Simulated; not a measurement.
# Pt2Si2Dy, r2SCAN: a self-consistent calculation at fixed positions

Program: an electronic-structure code (development build), plane waves with its own PAW datasets. The cell is a known structure type with other elements put in, at an estimated volume. It was generated, and needn't be a real material.

## Input

Lengths are in Å, energies in eV and positions fractional. Keys for the starting density, mixing and convergence are left out.

```yaml
crystal:
  lattice:
    - [0.0, 4.086189, 0.0]
    - [4.086189, 0.0, 0.0]
    - [2.043095, 2.043095, -5.045255]
  atoms:
    - { symbol: Pt, position: [0.75, 0.25, 0.5] }
    - { symbol: Pt, position: [0.25, 0.75, 0.5] }
    - { symbol: Si, position: [0.375, 0.375, 0.25] }
    - { symbol: Si, position: [0.625, 0.625, 0.75] }
    - { symbol: Dy, position: [0.0, 0.0, 0.0] }
kpoints:
  mp_grid: { grid: [5, 5, 4], shift: [0.0, 0.0, 0.0] }
magnetization:
  spin_polarized: false
scf:
  occupations: { method: fermi_dirac }
  lower_state_search: standard
hamiltonian:
  pseudopotentials: { kind: paw }
  xc: r2scan
basis:
  ecutwfc: 500
```

## Result

- Free energy: -36970.3953 eV per cell, -7394.0791 eV per atom (its zero depends on the PAW datasets)
- Energy extrapolated to zero smearing: -36970.2189 eV per cell
- Valence electrons: 64
- k-points at the start of the run: 51 (the crystal's symmetry wasn't imposed)
- Spin: not polarised

Electrons near each atom are the smooth valence density's integral over a sphere (radii in Å: Pt 1.40, Si 1.40, Dy 1.40). The spheres may overlap, only waves up to 11 Å⁻¹ are summed, and the values aren't ionic charges.

| Atom | Electrons |
|---|---|
| Pt 1 | 17.40 |
| Pt 2 | 17.40 |
| Si 3 | 3.94 |
| Si 4 | 3.94 |
| Dy 5 | 17.84 |

Long-wave Fourier components of the smooth valence density, as its integral over the cell times exp(-iG·r), in electrons:

| h k l | d, Å | Re | Im |
|---|---|---|---|
| 0 0 1 | 5.045 | -13.3 | 0.00 |
| 0 1 1 | 3.787 | 12.0 | 0.00 |
| 1 0 1 | 3.787 | 12.0 | 0.00 |
| 0 1 0 | 3.787 | 12.0 | 0.00 |
| 1 0 0 | 3.787 | 12.0 | 0.00 |
| 1 -1 0 | 2.889 | -6.90 | 0.00 |
| 1 1 1 | 2.889 | -6.90 | 0.00 |
| 0 1 2 | 2.597 | 12.2 | 0.00 |
| 1 0 2 | 2.597 | 12.2 | 0.00 |
| 0 1 -1 | 2.597 | 12.2 | 0.00 |
| 1 0 -1 | 2.597 | 12.2 | 0.00 |
| 0 0 2 | 2.523 | 27.8 | 0.00 |
| 1 1 2 | 2.507 | 28.8 | 0.00 |
| 1 -1 1 | 2.507 | 28.8 | 0.00 |

This state isn't known to be the ground state.
